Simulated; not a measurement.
# Co2Ta4, LDA with spin-orbit coupling: a self-consistent calculation at fixed positions

Program: an electronic-structure code (development build), plane waves with its own PAW datasets. The cell matches entry 1524529 of the Crystallography Open Database, at 1.022 times its volume per atom.

## Input

Lengths are in Å, energies in eV and positions fractional. Keys for the starting density, mixing and convergence are left out.

```yaml
crystal:
  lattice:
    - [0.0, 0.0, 5.004802]
    - [3.080033, -3.080033, 2.502401]
    - [3.080033, 3.080033, -2.502401]
  atoms:
    - { symbol: Co, position: [0.25, 0.0, 0.0], spin: 3, spin_axis: [0.61313, 0.61313, -0.49814] }
    - { symbol: Co, position: [0.75, 0.0, 0.0], spin: 3, spin_axis: [0.61313, 0.61313, -0.49814] }
    - { symbol: Ta, position: [0.6602, 0.5, 0.8204] }
    - { symbol: Ta, position: [0.1602, 0.1796, 0.5] }
    - { symbol: Ta, position: [0.3398, 0.5, 0.1796] }
    - { symbol: Ta, position: [0.8398, 0.8204, 0.5] }
kpoints:
  mp_grid: { grid: [5, 4, 4], shift: [0.0, 0.0, 0.0] }
magnetization:
  noncollinear: true
  spin_orbit: true
scf:
  occupations: { method: fermi_dirac }
hamiltonian:
  pseudopotentials: { kind: paw_fr }
  xc: lda
basis:
  ecutwfc: 420
```

## Result

- Free energy: -48944.6934 eV per cell, -8157.4489 eV per atom (its zero depends on the PAW datasets)
- Energy extrapolated to zero smearing: -48944.6013 eV per cell
- Valence electrons: 86
- k-points at the start of the run: 42
- Spin: spinor wavefunctions, with every site's spin moment under 0.01 μB

Electrons near each atom are the smooth valence density's integral over a sphere (radii in Å: Co 1.39, Ta 1.40). The spheres may overlap, only waves up to 11 Å⁻¹ are summed, and the values aren't ionic charges.

| Atom | Electrons |
|---|---|
| Co 1 | 17.30 |
| Co 2 | 17.30 |
| Ta 3 | 11.27 |
| Ta 4 | 11.27 |
| Ta 5 | 11.27 |
| Ta 6 | 11.27 |

Long-wave Fourier components of the smooth valence density, as its integral over the cell times exp(-iG·r), in electrons:

| h k l | d, Å | Re | Im |
|---|---|---|---|
| 0 1 0 | 4.356 | 18.7 | 0.00 |
| 0 0 1 | 4.356 | 18.7 | 0.00 |
| 0 1 1 | 3.080 | 14.0 | 0.00 |
| 0 1 -1 | 3.080 | 14.0 | 0.00 |
| 2 1 -1 | 2.502 | -2.31 | 0.00 |
| 1 0 1 | 2.413 | -14.7 | 0.00 |
| 1 1 1 | 2.413 | 14.7 | 0.00 |
| 1 2 0 | 2.413 | -14.7 | 0.00 |
| 1 -1 0 | 2.413 | 14.7 | 0.00 |
| 1 -1 -1 | 2.413 | -14.7 | 0.00 |
| 1 0 -2 | 2.413 | 14.7 | 0.00 |
| 1 1 -2 | 2.413 | -14.7 | 0.00 |
| 1 2 -1 | 2.413 | 14.7 | 0.00 |
| 0 2 0 | 2.178 | 23.4 | 0.00 |

This state isn't known to be the ground state.
